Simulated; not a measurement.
# Te4Th2I4, a composed functional: a self-consistent calculation at fixed positions

Program: an electronic-structure code (development build), plane waves with its own PAW datasets. The cell is disordered. It was generated, and needn't be a real material.

## Input

Lengths are in Å, energies in eV and positions fractional. Keys for the starting density, mixing and convergence are left out.

```yaml
crystal:
  lattice:
    - [7.900468, 0.76411, 0.665924]
    - [-0.110688, 7.552602, -1.827203]
    - [-1.650752, 0.545039, 6.408361]
  atoms:
    - { symbol: Te, position: [0.851178, 0.403051, 0.046245] }
    - { symbol: Te, position: [0.103623, 0.081434, 0.567086] }
    - { symbol: Th, position: [0.865493, 0.562436, 0.576445] }
    - { symbol: Th, position: [0.434285, 0.810741, 0.331405] }
    - { symbol: Te, position: [0.714202, 0.134017, 0.648413] }
    - { symbol: Te, position: [0.501119, 0.236311, 0.074216] }
    - { symbol: I, position: [0.853159, 0.86824, 0.194188] }
    - { symbol: I, position: [0.129182, 0.094169, 0.056502] }
    - { symbol: I, position: [0.292629, 0.397864, 0.445468] }
    - { symbol: I, position: [0.272036, 0.744551, 0.791538] }
kpoints:
  mp_grid: { grid: [3, 3, 3], shift: [0.5, 0.5, 0.5] }
magnetization:
  spin_polarized: false
scf:
  occupations: { method: fermi_dirac }
  lower_state_search: "off"
hamiltonian:
  pseudopotentials: { kind: paw }
  xc: { exchange: pbe, correlation: vwn5 }
basis:
  ecutwfc: 420
```

## Result

- Free energy: -85137.9114 eV per cell, -8513.7911 eV per atom (its zero depends on the PAW datasets)
- Energy extrapolated to zero smearing: -85137.7227 eV per cell
- Valence electrons: 156
- k-points at the start of the run: 14
- Spin: not polarised

Electrons near each atom are the smooth valence density's integral over a sphere (radii in Å: Te 1.40, Th 1.40, I 1.40). The spheres may overlap, only waves up to 11 Å⁻¹ are summed, and the values aren't ionic charges.

| Atom | Electrons |
|---|---|
| Te 1 | 14.05 |
| Te 2 | 14.03 |
| Th 3 | 8.38 |
| Th 4 | 8.38 |
| Te 5 | 14.01 |
| Te 6 | 13.95 |
| I 7 | 15.10 |
| I 8 | 15.10 |
| I 9 | 15.10 |
| I 10 | 15.14 |

Long-wave Fourier components of the smooth valence density, as its integral over the cell times exp(-iG·r), in electrons:

| h k l | d, Å | Re | Im |
|---|---|---|---|
| 1 0 0 | 7.860 | 13.7 | -8.61 |
| 0 1 0 | 7.685 | 16.8 | -19.2 |
| 0 0 1 | 6.495 | 1.44 | -6.82 |
| 1 1 0 | 5.601 | 13.4 | -1.14 |
| 1 0 -1 | 5.426 | -4.73 | 7.51 |
| 1 -1 0 | 5.394 | 4.80 | -5.33 |
| 0 1 -1 | 5.332 | 6.60 | -4.43 |
| 1 1 -1 | 4.757 | -2.35 | -31.9 |
| 1 0 1 | 4.672 | 8.64 | 10.9 |
| 0 1 1 | 4.658 | 2.05 | -5.81 |
| 1 -1 -1 | 4.167 | -5.84 | 6.51 |
| 1 -1 1 | 4.133 | -12.3 | -50.5 |
| 2 0 0 | 3.930 | -22.5 | 13.9 |
| 1 1 1 | 3.865 | 10.8 | 9.99 |

This state isn't known to be the ground state.
